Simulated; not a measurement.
# S8Y4K2Cu2, a composed functional: a self-consistent calculation at fixed positions

Program: an electronic-structure code (development build), plane waves with its own PAW datasets. The cell is strained, with displaced atoms. It was generated, and needn't be a real material.

## Input

Lengths are in Å, energies in eV and positions fractional. Keys for the starting density, mixing and convergence are left out.

```yaml
crystal:
  lattice:
    - [3.898183, 0.007324, -0.055377]
    - [1.936712, -6.644624, -0.209508]
    - [0.191739, -0.372441, -13.290384]
  atoms:
    - { symbol: S, position: [0.257391, 0.47312, 0.388041] }
    - { symbol: S, position: [0.733583, 0.53177, 0.890352] }
    - { symbol: S, position: [0.739255, 0.522187, 0.609392] }
    - { symbol: S, position: [0.260961, 0.476274, 0.109569] }
    - { symbol: "Y", position: [0.365774, 0.272469, 0.938248] }
    - { symbol: "Y", position: [0.639115, 0.726663, 0.43315] }
    - { symbol: "Y", position: [0.631588, 0.732026, 0.061349] }
    - { symbol: "Y", position: [0.361988, 0.264925, 0.564903] }
    - { symbol: S, position: [0.006057, 0.994702, 0.00128] }
    - { symbol: S, position: [0.997303, 0.001027, 0.499021] }
    - { symbol: K, position: [0.108633, 0.780102, 0.751163] }
    - { symbol: K, position: [0.905278, 0.221381, 0.248552] }
    - { symbol: S, position: [0.429431, 0.134988, 0.749824] }
    - { symbol: S, position: [0.56841, 0.872431, 0.251683] }
    - { symbol: Cu, position: [0.829748, 0.329467, 0.748223] }
    - { symbol: Cu, position: [0.164966, 0.675054, 0.251652] }
kpoints:
  mp_grid: { grid: [5, 3, 2], shift: [0.0, 0.0, 0.0] }
magnetization:
  spin_polarized: false
scf:
  occupations: { method: gaussian, width: 0.2915 }
  lower_state_search: "off"
hamiltonian:
  pseudopotentials: { kind: paw }
  xc: { exchange: r2scan, correlation: pbesol }
basis:
  ecutwfc: 500
```

## Result

- Free energy: -39130.3091 eV per cell, -2445.6443 eV per atom (its zero depends on the PAW datasets)
- Energy extrapolated to zero smearing: -39130.3091 eV per cell
- Valence electrons: 148
- k-points at the start of the run: 16
- Spin: not polarised

Electrons near each atom are the smooth valence density's integral over a sphere (radii in Å: S 1.32, Y 1.40, K 1.40, Cu 1.40). The spheres may overlap, only waves up to 11 Å⁻¹ are summed, and the values aren't ionic charges.

| Atom | Electrons |
|---|---|
| S 1 | 5.62 |
| S 2 | 5.56 |
| S 3 | 5.62 |
| S 4 | 5.57 |
| Y 5 | 8.85 |
| Y 6 | 8.90 |
| Y 7 | 8.88 |
| Y 8 | 8.89 |
| S 9 | 5.49 |
| S 10 | 5.42 |
| K 11 | 7.88 |
| K 12 | 7.88 |
| S 13 | 5.57 |
| S 14 | 5.57 |
| Cu 15 | 18.88 |
| Cu 16 | 18.87 |

Long-wave Fourier components of the smooth valence density, as the integral over the cell of the density times exp(-iG·r), in electrons:

| h k l | d, Å | Re | Im |
|---|---|---|---|
| 0 0 1 | 13.271 | -0.09 | -0.25 |
| 0 1 0 | 6.641 | -21.3 | 0.29 |
| 0 0 2 | 6.636 | -22.1 | 0.23 |
| 0 1 1 | 6.075 | 35.2 | 0.16 |
| 0 1 -1 | 5.811 | -34.8 | 1.04 |
| 0 1 2 | 4.830 | 8.40 | -0.39 |
| 0 1 -2 | 4.569 | 11.7 | 0.33 |
| 0 0 3 | 4.424 | 2.15 | -0.15 |
| 0 1 3 | 3.780 | -0.49 | 0.79 |
| 1 0 0 | 3.744 | 8.05 | -0.34 |
| 1 1 0 | 3.734 | 7.92 | -0.42 |
| 1 1 1 | 3.636 | 17.7 | 0.71 |
| 1 0 1 | 3.615 | -19.4 | -1.19 |
| 1 0 -1 | 3.592 | 18.2 | 0.52 |

This state isn't known to be the ground state.
